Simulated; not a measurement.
# ReAu2, PBE: a self-consistent calculation at fixed positions

Program: an electronic-structure code (development build), plane waves with its own PAW datasets. The cell is a known structure type with other elements put in, then strained and with its atoms displaced. It was generated, and needn't be a real material.

## Input

Lengths are in Å, energies in eV and positions fractional. Keys for the starting density, mixing and convergence are left out.

```yaml
crystal:
  lattice:
    - [0.002427, 2.884805, 2.858464]
    - [2.875031, 0.039675, 2.821216]
    - [2.906831, 2.879357, 0.007875]
  atoms:
    - { symbol: Re, position: [0.989143, 0.021095, 0.990909] }
    - { symbol: Au, position: [0.287991, 0.279756, 0.247453] }
    - { symbol: Au, position: [0.787835, 0.766992, 0.672385] }
kpoints:
  mp_grid: { grid: [5, 6, 5], shift: [0.5, 0.0, 0.0] }
magnetization:
  spin_polarized: false
scf:
  occupations: { method: fermi_dirac }
  lower_state_search: "off"
hamiltonian:
  pseudopotentials: { kind: paw }
  xc: pbe
basis:
  ecutwfc: 420
```

## Result

- Free energy: -37160.2117 eV per cell, -12386.7372 eV per atom (its zero depends on the PAW datasets)
- Energy extrapolated to zero smearing: -37160.1552 eV per cell
- Valence electrons: 53
- k-points at the start of the run: 76
- Spin: not polarised

Electrons near each atom are the smooth valence density's integral over a sphere (radii in Å: Re 1.40, Au 1.40). The spheres may overlap, only waves up to 11 Å⁻¹ are summed, and the values aren't ionic charges.

| Atom | Electrons |
|---|---|
| Re 1 | 14.56 |
| Au 2 | 18.59 |
| Au 3 | 18.62 |

Long-wave Fourier components of the smooth valence density, as its integral over the cell times exp(-iG·r), in electrons:

| h k l | d, Å | Re | Im |
|---|---|---|---|
| 1 1 1 | 3.324 | 15.9 | -0.97 |
| 1 0 0 | 3.321 | 9.05 | 0.64 |
| 0 0 1 | 3.312 | 3.34 | -0.97 |
| 0 1 0 | 3.263 | 7.86 | -1.04 |
| 0 1 1 | 2.889 | -13.6 | -2.89 |
| 1 0 1 | 2.862 | -13.9 | 0.70 |
| 1 1 0 | 2.836 | -12.7 | 7.85 |
| 1 1 2 | 2.046 | 17.4 | 1.75 |
| 1 0 -1 | 2.034 | 17.1 | -6.56 |
| 2 1 1 | 2.030 | 17.6 | -4.75 |
| 1 -1 0 | 2.021 | 18.8 | -0.38 |
| 1 2 1 | 2.013 | 17.5 | -4.37 |
| 0 1 -1 | 1.998 | 17.1 | -6.20 |
| 0 1 2 | 1.746 | 8.39 | 1.78 |

This state isn't known to be the ground state.
